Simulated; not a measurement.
# Li2Cu4O8, PBE +U: a self-consistent calculation at fixed positions

Program: an electronic-structure code (development build), plane waves with its own PAW datasets. The cell is a known structure type with other elements put in, at an estimated volume. It was generated, and needn't be a real material.

## Input

Lengths are in Å, energies in eV and positions fractional. Keys for the starting density, mixing and convergence are left out.

```yaml
crystal:
  lattice:
    - [0.0, 4.1702314, 4.1702314]
    - [4.1702314, 0.0, 4.1702314]
    - [4.1702314, 4.1702314, 0.0]
  atoms:
    - { symbol: Li, position: [0.125, 0.125, 0.125] }
    - { symbol: Li, position: [0.875, 0.875, 0.875] }
    - { symbol: Cu, position: [0.5, 0.5, 0.5] }
    - { symbol: Cu, position: [0.0, 0.5, 0.5] }
    - { symbol: Cu, position: [0.5, 0.5, 0.0] }
    - { symbol: Cu, position: [0.5, 0.0, 0.5] }
    - { symbol: O, position: [0.263, 0.263, 0.263] }
    - { symbol: O, position: [0.289, 0.737, 0.737] }
    - { symbol: O, position: [0.263, 0.263, 0.711] }
    - { symbol: O, position: [0.737, 0.289, 0.737] }
    - { symbol: O, position: [0.711, 0.263, 0.263] }
    - { symbol: O, position: [0.737, 0.737, 0.737] }
    - { symbol: O, position: [0.263, 0.711, 0.263] }
    - { symbol: O, position: [0.737, 0.737, 0.289] }
kpoints:
  mp_grid: { grid: [4, 4, 4], shift: [0.0, 0.0, 0.0] }
magnetization:
  spin_polarized: true
scf:
  occupations: { method: gaussian, width: 0.1255 }
hamiltonian:
  pseudopotentials: { kind: paw }
  xc: pbe
  hubbard:
    projectors: all-electron-ortho-atomic
    sites: [{ species: Cu, l: d, u_eff: 2.56 }]
basis:
  ecutwfc: 420
```

## Result

- Free energy: -31436.1130 eV per cell, -2245.4366 eV per atom (its zero depends on the PAW datasets)
- Energy extrapolated to zero smearing: -31436.0880 eV per cell
- Valence electrons: 130
- k-points at the start of the run: 8
- Spin: collinear
- Total spin moment of the cell: about 6.0 μB

Electrons near each atom are the smooth valence density's integral over a sphere (radii in Å: Li 1.40, Cu 1.40, O 0.95). The spheres may overlap, only waves up to 11 Å⁻¹ are summed, and the values aren't ionic charges. The spin moments are the program's own, from other spheres that don't overlap.

| Atom | Electrons | Spin moment, μB |
|---|---|---|
| Li 1 | 3.28 | 0.01 |
| Li 2 | 3.28 | 0.01 |
| Cu 3 | 19.30 | 0.68 |
| Cu 4 | 19.30 | 0.68 |
| Cu 5 | 19.30 | 0.68 |
| Cu 6 | 19.30 | 0.68 |
| O 7 | 5.56 | 0.36 |
| O 8 | 5.56 | 0.36 |
| O 9 | 5.56 | 0.36 |
| O 10 | 5.56 | 0.36 |
| O 11 | 5.56 | 0.36 |
| O 12 | 5.56 | 0.36 |
| O 13 | 5.56 | 0.36 |
| O 14 | 5.56 | 0.36 |

Long-wave Fourier components of the smooth valence density, as its integral over the cell times exp(-iG·r), in electrons:

| h k l | d, Å | Re | Im |
|---|---|---|---|
| 0 0 1 | 4.815 | -35.4 | 0.00 |
| 0 1 0 | 4.815 | -35.4 | 0.00 |
| 1 0 0 | 4.815 | -35.4 | 0.00 |
| 1 1 1 | 4.815 | 35.4 | 0.00 |
| 0 1 -1 | 2.949 | 4.67 | 0.00 |
| 1 0 -1 | 2.949 | 4.67 | 0.00 |
| 1 1 2 | 2.949 | -4.67 | 0.00 |
| 1 2 1 | 2.949 | -4.67 | 0.00 |
| 1 -1 0 | 2.949 | 4.67 | 0.00 |
| 2 1 1 | 2.949 | -4.67 | 0.00 |
| 0 1 2 | 2.515 | -27.4 | 0.00 |
| 0 2 1 | 2.515 | -27.4 | 0.00 |
| 1 0 2 | 2.515 | -27.4 | 0.00 |
| 1 1 -1 | 2.515 | 27.4 | 0.00 |

This state isn't known to be the ground state.
